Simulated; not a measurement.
# TlCs2F6Bi, PBE: a self-consistent calculation at fixed positions

Program: an electronic-structure code (development build), plane waves with its own PAW datasets. The cell is strained, with displaced atoms. It was generated, and needn't be a real material.

## Input

Lengths are in Å, energies in eV and positions fractional. Keys for the starting density, mixing and convergence are left out.

```yaml
crystal:
  lattice:
    - [0.051739, 4.847547, 4.774221]
    - [4.84753, -0.00197, 4.827929]
    - [4.880974, 4.934699, -0.035414]
  atoms:
    - { symbol: Tl, position: [0.497467, 0.496633, 0.474773] }
    - { symbol: Cs, position: [0.263307, 0.239477, 0.255165] }
    - { symbol: Cs, position: [0.702219, 0.719212, 0.801142] }
    - { symbol: F, position: [0.746569, 0.205293, 0.239037] }
    - { symbol: F, position: [0.215645, 0.82313, 0.165297] }
    - { symbol: F, position: [0.240727, 0.770737, 0.745718] }
    - { symbol: F, position: [0.778559, 0.244624, 0.773605] }
    - { symbol: F, position: [0.202487, 0.22434, 0.784232] }
    - { symbol: F, position: [0.737138, 0.743684, 0.279351] }
    - { symbol: Bi, position: [0.99063, 0.96039, 0.999886] }
kpoints:
  mp_grid: { grid: [3, 3, 3], shift: [0.5, 0.5, 0.0] }
magnetization:
  spin_polarized: false
scf:
  occupations: { method: fermi_dirac }
  lower_state_search: "off"
hamiltonian:
  pseudopotentials: { kind: paw }
  xc: pbe
basis:
  ecutwfc: 420
```

## Result

- Free energy: -40039.1045 eV per cell, -4003.9105 eV per atom (its zero depends on the PAW datasets)
- Energy extrapolated to zero smearing: -40039.1045 eV per cell
- Valence electrons: 88
- k-points at the start of the run: 14
- Spin: not polarised

Electrons near each atom are the smooth valence density's integral over a sphere (radii in Å: Tl 1.40, Cs 1.40, F 0.96, Bi 1.40). The spheres may overlap, only waves up to 11 Å⁻¹ are summed, and the values aren't ionic charges.

| Atom | Electrons |
|---|---|
| Tl 1 | 11.18 |
| Cs 2 | 6.68 |
| Cs 3 | 6.69 |
| F 4 | 6.67 |
| F 5 | 6.77 |
| F 6 | 6.70 |
| F 7 | 6.69 |
| F 8 | 6.66 |
| F 9 | 6.69 |
| Bi 10 | 12.90 |

Long-wave Fourier components of the smooth valence density, as its integral over the cell times exp(-iG·r), in electrons:

| h k l | d, Å | Re | Im |
|---|---|---|---|
| 0 0 1 | 5.659 | 8.10 | -1.07 |
| 0 1 0 | 5.608 | 6.89 | 2.06 |
| 1 1 1 | 5.605 | 11.0 | 2.23 |
| 1 0 0 | 5.526 | 3.21 | 0.66 |
| 1 0 1 | 4.891 | 24.7 | 1.92 |
| 0 1 1 | 4.838 | 22.6 | 1.88 |
| 1 1 0 | 4.818 | 23.0 | -3.52 |
| 1 1 2 | 3.470 | 14.6 | -0.84 |
| 0 1 -1 | 3.464 | 15.0 | 4.11 |
| 1 2 1 | 3.421 | 12.2 | 0.59 |
| 1 -1 0 | 3.410 | 13.9 | -2.78 |
| 1 0 -1 | 3.407 | 12.3 | -4.90 |
| 2 1 1 | 3.401 | 12.9 | 5.20 |
| 1 0 2 | 2.971 | -7.68 | -4.78 |

This state isn't known to be the ground state.
